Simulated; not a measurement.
# Ni2Si6Y2, PBE: a self-consistent calculation at fixed positions

Program: an electronic-structure code (development build), plane waves with its own PAW datasets. The cell is disordered. It was generated, and needn't be a real material.

## Input

Lengths are in Å, energies in eV and positions fractional. Keys for the starting density, mixing and convergence are left out.

```yaml
crystal:
  lattice:
    - [6.591765, -0.401216, -0.060787]
    - [0.362904, 5.349148, 1.329486]
    - [-0.616435, 0.727343, 5.446031]
  atoms:
    - { symbol: Ni, position: [0.10324, 0.157146, 0.657904] }
    - { symbol: Si, position: [0.594832, 0.000809, 0.259668] }
    - { symbol: "Y", position: [0.668221, 0.499739, 0.266957] }
    - { symbol: Si, position: [0.24195, 0.632005, 0.051219] }
    - { symbol: Si, position: [0.1834, 0.612286, 0.476107] }
    - { symbol: Ni, position: [0.575733, 0.661608, 0.691451] }
    - { symbol: Si, position: [0.463157, 0.103155, 0.625701] }
    - { symbol: "Y", position: [0.009581, 0.119881, 0.156235] }
    - { symbol: Si, position: [0.371227, 0.304725, 0.91574] }
    - { symbol: Si, position: [0.900371, 0.789527, 0.864723] }
kpoints:
  mp_grid: { grid: [3, 4, 4], shift: [0.5, 0.5, 0.0] }
magnetization:
  spin_polarized: false
scf:
  occupations: { method: fermi_dirac }
  lower_state_search: "off"
hamiltonian:
  pseudopotentials: { kind: paw }
  xc: pbe
basis:
  ecutwfc: 420
```

## Result

- Free energy: -23191.9873 eV per cell, -2319.1987 eV per atom (its zero depends on the PAW datasets)
- Energy extrapolated to zero smearing: -23191.8886 eV per cell
- Valence electrons: 82
- k-points at the start of the run: 24
- Spin: not polarised

Electrons near each atom are the smooth valence density's integral over a sphere (radii in Å: Ni 1.38, Si 1.40, Y 1.40). The spheres may overlap, only waves up to 11 Å⁻¹ are summed, and the values aren't ionic charges.

| Atom | Electrons |
|---|---|
| Ni 1 | 17.71 |
| Si 2 | 3.45 |
| Y 3 | 8.99 |
| Si 4 | 3.41 |
| Si 5 | 3.23 |
| Ni 6 | 17.68 |
| Si 7 | 3.30 |
| Y 8 | 8.93 |
| Si 9 | 3.71 |
| Si 10 | 3.32 |

Long-wave Fourier components of the smooth valence density, as its integral over the cell times exp(-iG·r), in electrons:

| h k l | d, Å | Re | Im |
|---|---|---|---|
| 1 0 0 | 6.540 | -0.72 | -0.31 |
| 0 1 0 | 5.152 | -1.09 | -3.25 |
| 0 0 1 | 5.114 | -9.14 | 15.1 |
| 0 1 1 | 4.539 | -3.99 | 2.48 |
| 1 0 -1 | 4.332 | -4.33 | 5.59 |
| 1 1 0 | 4.158 | 5.40 | -32.9 |
| 1 -1 0 | 3.944 | 33.3 | 10.9 |
| 1 -1 -1 | 3.869 | 3.62 | -22.5 |
| 1 0 1 | 3.781 | 9.76 | -2.65 |
| 1 1 1 | 3.604 | 18.8 | 5.26 |
| 2 0 0 | 3.270 | 14.6 | -30.1 |
| 0 1 -1 | 3.111 | 4.22 | -1.11 |
| 2 0 -1 | 2.947 | -16.1 | 3.41 |
| 1 1 -1 | 2.947 | -13.8 | 17.3 |

This state isn't known to be the ground state.
